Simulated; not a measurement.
# TiCl2, PBE0: a self-consistent calculation at fixed positions

Program: an electronic-structure code (development build), plane waves with its own PAW datasets. The cell matches entry 9009121 of the Crystallography Open Database, at 1.028 times its volume per atom.

## Input

Lengths are in Å, energies in eV and positions fractional. Keys for the starting density, mixing and convergence are left out.

```yaml
crystal:
  lattice:
    - [3.59332, 0.0, 0.0]
    - [-1.79666, 3.11191, 0.0]
    - [0.0, 0.0, 5.928322]
  atoms:
    - { symbol: Ti, position: [0.0, 0.0, 0.0], spin: 1.0 }
    - { symbol: Cl, position: [0.33333, 0.66667, 0.25] }
    - { symbol: Cl, position: [0.66667, 0.33333, 0.75] }
kpoints:
  mp_grid: { grid: [6, 6, 3], shift: [0, 0, 0] }
magnetization:
  spin_polarized: true
scf:
  occupations: { method: fermi_dirac }
hamiltonian:
  pseudopotentials: { kind: paw }
  xc: pbe0
basis:
  ecutwfc: 420
```

## Result

- Free energy: -4665.1693 eV per cell, -1555.0564 eV per atom (its zero depends on the PAW datasets)
- Energy extrapolated to zero smearing: -4665.1693 eV per cell
- Valence electrons: 26
- k-points at the start of the run: 17
- Spin: collinear
- Total spin moment of the cell: about 2.0 μB

Electrons near each atom are the smooth valence density's integral over a sphere (radii in Å: Ti 1.40, Cl 1.28). The spheres may overlap, only waves up to 11 Å⁻¹ are summed, and the values aren't ionic charges. The spin moments are the program's own, from other spheres that don't overlap.

| Atom | Electrons | Spin moment, μB |
|---|---|---|
| Ti 1 | 10.76 | 1.56 |
| Cl 2 | 6.30 | 0.01 |
| Cl 3 | 6.30 | 0.01 |

Long-wave Fourier components of the smooth valence density, as its integral over the cell times exp(-iG·r), in electrons:

| h k l | d, Å | Re | Im |
|---|---|---|---|
| 0 0 1 | 5.928 | 10.2 | 0.00 |
| 0 1 0 | 3.112 | 3.77 | 0.00 |
| 1 0 0 | 3.112 | 3.77 | 0.00 |
| 1 -1 0 | 3.112 | 3.77 | 0.00 |
| 0 0 2 | 2.964 | 0.44 | 0.00 |
| 0 1 1 | 2.755 | 12.1 | 0.00 |
| 0 1 -1 | 2.755 | 1.49 | 0.00 |
| 1 0 1 | 2.755 | 1.49 | 0.00 |
| 1 0 -1 | 2.755 | 12.1 | 0.00 |
| 1 -1 1 | 2.755 | 12.1 | 0.00 |
| 1 -1 -1 | 2.755 | 1.49 | 0.00 |
| 0 1 2 | 2.146 | 7.26 | 0.00 |
| 0 1 -2 | 2.146 | 7.12 | 0.00 |
| 1 0 2 | 2.146 | 7.12 | 0.00 |

This state isn't known to be the ground state.
